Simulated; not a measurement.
# Cd3Hg3O6, r2SCAN: a self-consistent calculation at fixed positions

Program: an electronic-structure code (development build), plane waves with its own PAW datasets. The cell is a slab in vacuum. It was generated, and needn't be a real material.

## Input

Lengths are in Å, energies in eV and positions fractional. Keys for the starting density, mixing and convergence are left out.

```yaml
crystal:
  lattice:
    - [6.983529, 0.0, 0.0]
    - [-0.879984, -3.315627, 0.0]
    - [0.0, 0.0, 17.625147]
  atoms:
    - { symbol: Cd, position: [0.846394, 0.29894, 0.118578] }
    - { symbol: Cd, position: [0.666073, 0.690246, 0.280151] }
    - { symbol: Cd, position: [0.468804, 0.137658, 0.430097] }
    - { symbol: Hg, position: [0.339483, 0.796381, 0.131837] }
    - { symbol: Hg, position: [0.149192, 0.255796, 0.274692] }
    - { symbol: Hg, position: [0.95514, 0.544365, 0.435145] }
    - { symbol: O, position: [0.141039, 0.438286, 0.051708] }
    - { symbol: O, position: [0.967484, 0.805149, 0.198495] }
    - { symbol: O, position: [0.771632, 0.256707, 0.375255] }
    - { symbol: O, position: [0.74627, 0.784538, 0.035974] }
    - { symbol: O, position: [0.560271, 0.204978, 0.189473] }
    - { symbol: O, position: [0.351084, 0.543842, 0.345793] }
kpoints:
  mp_grid: { grid: [3, 5, 1], shift: [0.0, 0.5, 0.0] }
magnetization:
  spin_polarized: false
scf:
  occupations: { method: fermi_dirac }
  lower_state_search: "off"
hamiltonian:
  pseudopotentials: { kind: paw }
  xc: r2scan
basis:
  ecutwfc: 500
```

## Result

- Free energy: -69684.0298 eV per cell, -5807.0025 eV per atom (its zero depends on the PAW datasets)
- Energy extrapolated to zero smearing: -69683.8489 eV per cell
- Valence electrons: 156
- k-points at the start of the run: 8
- Spin: not polarised

Electrons near each atom are the smooth valence density's integral over a sphere (radii in Å: Cd 1.40, Hg 1.40, O 0.95). The spheres may overlap, only waves up to 11 Å⁻¹ are summed, and the values aren't ionic charges.

| Atom | Electrons |
|---|---|
| Cd 1 | 18.61 |
| Cd 2 | 18.50 |
| Cd 3 | 18.54 |
| Hg 4 | 18.56 |
| Hg 5 | 18.67 |
| Hg 6 | 19.02 |
| O 7 | 5.36 |
| O 8 | 5.54 |
| O 9 | 5.80 |
| O 10 | 5.29 |
| O 11 | 5.58 |
| O 12 | 5.63 |

Long-wave Fourier components of the smooth valence density, as its integral over the cell times exp(-iG·r), in electrons:

| h k l | d, Å | Re | Im |
|---|---|---|---|
| 0 0 1 | 17.625 | -6.69 | -106 |
| 0 0 2 | 8.813 | -11.6 | 1.20 |
| 1 0 0 | 6.750 | 2.90 | 7.99 |
| 1 0 1 | 6.303 | 9.67 | -0.05 |
| 1 0 -1 | 6.303 | 2.28 | -0.20 |
| 0 0 3 | 5.875 | -10.4 | -35.4 |
| 1 0 2 | 5.359 | 2.14 | -3.05 |
| 1 0 -2 | 5.359 | 5.48 | 9.58 |
| 1 0 3 | 4.431 | 3.02 | 1.06 |
| 1 0 -3 | 4.431 | -5.24 | 3.28 |
| 0 0 4 | 4.406 | -13.7 | 9.41 |
| 1 0 4 | 3.690 | 5.71 | -3.53 |
| 1 0 -4 | 3.690 | 6.03 | 4.51 |
| 0 0 5 | 3.525 | -12.4 | -22.2 |

This state isn't known to be the ground state.
